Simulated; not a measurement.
# La4Ag2Zn10, r2SCAN: a self-consistent calculation at fixed positions

Program: an electronic-structure code (development build), plane waves with its own PAW datasets. The cell is a slab in vacuum. It was generated, and needn't be a real material.

## Input

Lengths are in Å, energies in eV and positions fractional. Keys for the starting density, mixing and convergence are left out.

```yaml
crystal:
  lattice:
    - [4.319183, 0.0, 0.0]
    - [-0.028941, -8.73948, 0.0]
    - [0.0, 0.0, 24.05613635]
  atoms:
    - { symbol: La, position: [0.018275, 0.758111, 0.48916052] }
    - { symbol: La, position: [0.51303, 0.243993, 0.5507765] }
    - { symbol: La, position: [0.09229, 0.992751, 0.3533402] }
    - { symbol: La, position: [0.048096, 0.484936, 0.35639799] }
    - { symbol: Ag, position: [0.545431, 0.765791, 0.40028117] }
    - { symbol: Ag, position: [0.942066, 0.282682, 0.6466598] }
    - { symbol: Zn, position: [0.519892, 0.896046, 0.56906496] }
    - { symbol: Zn, position: [0.015525, 0.376514, 0.47997956] }
    - { symbol: Zn, position: [0.017824, 0.109318, 0.4876768] }
    - { symbol: Zn, position: [0.43858, 0.645697, 0.56872126] }
    - { symbol: Zn, position: [0.495311, 0.968573, 0.46459604] }
    - { symbol: Zn, position: [0.036075, 0.484463, 0.58524818] }
    - { symbol: Zn, position: [0.99864, 0.034684, 0.58020845] }
    - { symbol: Zn, position: [0.548789, 0.519512, 0.46299072] }
    - { symbol: Zn, position: [0.971107, 0.757202, 0.61979248] }
    - { symbol: Zn, position: [0.520714, 0.252552, 0.41859749] }
kpoints:
  mp_grid: { grid: [4, 2, 1], shift: [0.0, 0.5, 0.0] }
magnetization:
  spin_polarized: false
scf:
  occupations: { method: methfessel_paxton, width: 0.0277 }
  lower_state_search: "off"
hamiltonian:
  pseudopotentials: { kind: paw }
  xc: r2scan
efield:
  axis: 3
  dipole_correction: true
basis:
  ecutwfc: 500
```

## Result

- Free energy: -73520.6897 eV per cell, -4595.0431 eV per atom (its zero depends on the PAW datasets)
- Energy extrapolated to zero smearing: -73520.6897 eV per cell
- Valence electrons: 202
- k-points at the start of the run: 4
- Spin: not polarised

Electrons near each atom are the smooth valence density's integral over a sphere (radii in Å: La 1.40, Ag 1.40, Zn 1.40). The spheres may overlap, only waves up to 11 Å⁻¹ are summed, and the values aren't ionic charges.

| Atom | Electrons |
|---|---|
| La 1 | 8.37 |
| La 2 | 8.37 |
| La 3 | 8.12 |
| La 4 | 8.10 |
| Ag 5 | 18.32 |
| Ag 6 | 18.10 |
| Zn 7 | 11.64 |
| Zn 8 | 11.57 |
| Zn 9 | 11.69 |
| Zn 10 | 11.60 |
| Zn 11 | 11.69 |
| Zn 12 | 11.56 |
| Zn 13 | 11.58 |
| Zn 14 | 11.49 |
| Zn 15 | 11.20 |
| Zn 16 | 11.23 |

Long-wave Fourier components of the smooth valence density, as its integral over the cell times exp(-iG·r), in electrons:

| h k l | d, Å | Re | Im |
|---|---|---|---|
| 0 0 1 | 24.056 | -169 | 5.95 |
| 0 0 2 | 12.028 | 91.9 | -9.81 |
| 0 1 0 | 8.739 | 1.80 | 0.66 |
| 0 1 1 | 8.214 | 6.04 | -4.74 |
| 0 1 -1 | 8.214 | -11.4 | 0.45 |
| 0 0 3 | 8.019 | -14.3 | 8.53 |
| 0 1 2 | 7.070 | -3.86 | 5.88 |
| 0 1 -2 | 7.070 | 12.7 | 1.35 |
| 0 0 4 | 6.014 | -29.0 | -0.93 |
| 0 1 3 | 5.909 | -7.43 | 1.66 |
| 0 1 -3 | 5.909 | -3.19 | -0.84 |
| 0 1 4 | 4.954 | 18.6 | -16.5 |
| 0 1 -4 | 4.954 | -10.4 | -5.61 |
| 0 0 5 | 4.811 | 33.2 | -9.93 |

This state isn't known to be the ground state.
